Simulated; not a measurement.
# CrF6K2Na, PBE: a self-consistent calculation at fixed positions

Program: an electronic-structure code (development build), plane waves with its own PAW datasets. The cell is strained, with displaced atoms. It was generated, and needn't be a real material.

## Input

Lengths are in Å, energies in eV and positions fractional. Keys for the starting density, mixing and convergence are left out.

```yaml
crystal:
  lattice:
    - [-0.013196, 3.991267, 3.992113]
    - [3.943136, -0.002278, 3.981196]
    - [3.952915, 3.990128, -0.012057]
  atoms:
    - { symbol: Cr, position: [0.007908, 0.020369, 0.002568] }
    - { symbol: F, position: [0.768436, 0.226025, 0.224107] }
    - { symbol: F, position: [0.2611, 0.730327, 0.230862] }
    - { symbol: F, position: [0.2634, 0.753836, 0.765585] }
    - { symbol: F, position: [0.778983, 0.232352, 0.780616] }
    - { symbol: F, position: [0.22412, 0.205182, 0.789299] }
    - { symbol: F, position: [0.787565, 0.749157, 0.192631] }
    - { symbol: K, position: [0.249472, 0.287194, 0.205962] }
    - { symbol: K, position: [0.744141, 0.754714, 0.743797] }
    - { symbol: Na, position: [0.568081, 0.508338, 0.457404] }
kpoints:
  mp_grid: { grid: [4, 4, 4], shift: [0.0, 0.5, 0.0] }
magnetization:
  spin_polarized: false
scf:
  occupations: { method: fermi_dirac }
  lower_state_search: "off"
hamiltonian:
  pseudopotentials: { kind: paw }
  xc: pbe
basis:
  ecutwfc: 420
```

## Result

- Free energy: -12797.0066 eV per cell, -1279.7007 eV per atom (its zero depends on the PAW datasets)
- Energy extrapolated to zero smearing: -12796.8083 eV per cell
- Valence electrons: 83
- k-points at the start of the run: 32
- Spin: not polarised

Electrons near each atom are the smooth valence density's integral over a sphere (radii in Å: Cr 1.40, F 0.96, K 1.40, Na 1.40). The spheres may overlap, only waves up to 11 Å⁻¹ are summed, and the values aren't ionic charges.

| Atom | Electrons |
|---|---|
| Cr 1 | 16.10 |
| F 2 | 6.84 |
| F 3 | 6.74 |
| F 4 | 6.74 |
| F 5 | 6.78 |
| F 6 | 6.89 |
| F 7 | 6.78 |
| K 8 | 7.88 |
| K 9 | 7.87 |
| Na 10 | 9.08 |

Long-wave Fourier components of the smooth valence density, as its integral over the cell times exp(-iG·r), in electrons:

| h k l | d, Å | Re | Im |
|---|---|---|---|
| 1 0 0 | 4.605 | 7.58 | 2.37 |
| 0 0 1 | 4.603 | 13.0 | -1.80 |
| 0 1 0 | 4.588 | 4.99 | -0.34 |
| 1 1 1 | 4.585 | 9.40 | -0.49 |
| 1 1 0 | 3.993 | 17.9 | -5.73 |
| 1 0 1 | 3.992 | 18.3 | -2.71 |
| 0 1 1 | 3.955 | 17.4 | 1.97 |
| 0 1 -1 | 2.823 | 14.6 | -7.84 |
| 2 1 1 | 2.822 | 13.4 | -6.10 |
| 1 0 -1 | 2.818 | 14.1 | -4.44 |
| 1 -1 0 | 2.811 | 14.0 | 2.14 |
| 1 1 2 | 2.808 | 14.5 | 3.19 |
| 1 2 1 | 2.802 | 14.3 | -8.36 |
| 2 1 0 | 2.409 | 0.84 | 2.41 |

This state isn't known to be the ground state.
